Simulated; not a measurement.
# C4B4Nd2Si, a composed functional: a self-consistent calculation at fixed positions

Program: an electronic-structure code (development build), plane waves with its own PAW datasets. The cell is a crystal's, with a point defect. It was generated, and needn't be a real material.

## Input

Lengths are in Å, energies in eV and positions fractional. Keys for the starting density, mixing and convergence are left out.

```yaml
crystal:
  lattice:
    - [5.445364, -0.001211, -0.044079]
    - [-0.001211, 5.3499, 0.016367]
    - [-0.030845, 0.011453, 3.839175]
  atoms:
    - { symbol: C, position: [0.142569, 0.654058, 0.499848] }
    - { symbol: C, position: [0.344473, 0.157233, 0.521494] }
    - { symbol: C, position: [0.828222, 0.328227, 0.489099] }
    - { symbol: C, position: [0.660957, 0.851261, 0.518361] }
    - { symbol: B, position: [0.358107, 0.857965, 0.488398] }
    - { symbol: B, position: [0.123386, 0.338482, 0.504528] }
    - { symbol: B, position: [0.656934, 0.14581, 0.504335] }
    - { symbol: B, position: [0.84006, 0.620942, 0.450835] }
    - { symbol: Nd, position: [0.991654, 0.010302, 0.002722] }
    - { symbol: Nd, position: [0.490826, 0.491835, 0.99187] }
    - { symbol: Si, position: [0.517013, 0.968442, 0.030978] }
kpoints:
  mp_grid: { grid: [4, 4, 5], shift: [0.0, 0.5, 0.0] }
magnetization:
  spin_polarized: false
scf:
  occupations: { method: fermi_dirac }
  lower_state_search: "off"
hamiltonian:
  pseudopotentials: { kind: paw }
  xc:
    exchange: { pbe: { weight: 1.0, kappa: 0.454, mu: 0.1516 } }
    correlation: pbe
basis:
  ecutwfc: 420
```

## Result

- Free energy: -16715.3098 eV per cell, -1519.5736 eV per atom (its zero depends on the PAW datasets)
- Energy extrapolated to zero smearing: -16714.8780 eV per cell
- Valence electrons: 60
- k-points at the start of the run: 40
- Spin: not polarised

Electrons near each atom are the smooth valence density's integral over a sphere (radii in Å: C 1.06, B 1.15, Nd 1.40, Si 1.40). The spheres may overlap, only waves up to 11 Å⁻¹ are summed, and the values aren't ionic charges.

| Atom | Electrons |
|---|---|
| C 1 | 4.04 |
| C 2 | 4.21 |
| C 3 | 4.51 |
| C 4 | 4.29 |
| B 5 | 3.82 |
| B 6 | 3.63 |
| B 7 | 4.25 |
| B 8 | 3.60 |
| Nd 9 | 11.78 |
| Nd 10 | 11.79 |
| Si 11 | 4.27 |

Long-wave Fourier components of the smooth valence density, as its integral over the cell times exp(-iG·r), in electrons:

| h k l | d, Å | Re | Im |
|---|---|---|---|
| 1 0 0 | 5.445 | -2.50 | 1.12 |
| 0 1 0 | 5.350 | 2.93 | -1.42 |
| 0 0 1 | 3.839 | 0.10 | -0.16 |
| 1 -1 0 | 3.817 | 8.53 | 1.55 |
| 1 1 0 | 3.815 | 9.26 | 0.36 |
| 1 0 -1 | 3.162 | -1.95 | 0.37 |
| 0 1 1 | 3.128 | 1.41 | 0.02 |
| 1 0 1 | 3.114 | -0.85 | -1.24 |
| 0 1 -1 | 3.110 | 0.55 | 0.07 |
| 1 -1 -1 | 2.728 | 15.6 | 0.27 |
| 2 0 0 | 2.722 | 7.38 | 0.82 |
| 1 1 -1 | 2.716 | 14.9 | 0.60 |
| 1 1 1 | 2.697 | 13.9 | 0.66 |
| 1 -1 1 | 2.686 | 14.6 | 1.64 |

This state isn't known to be the ground state.
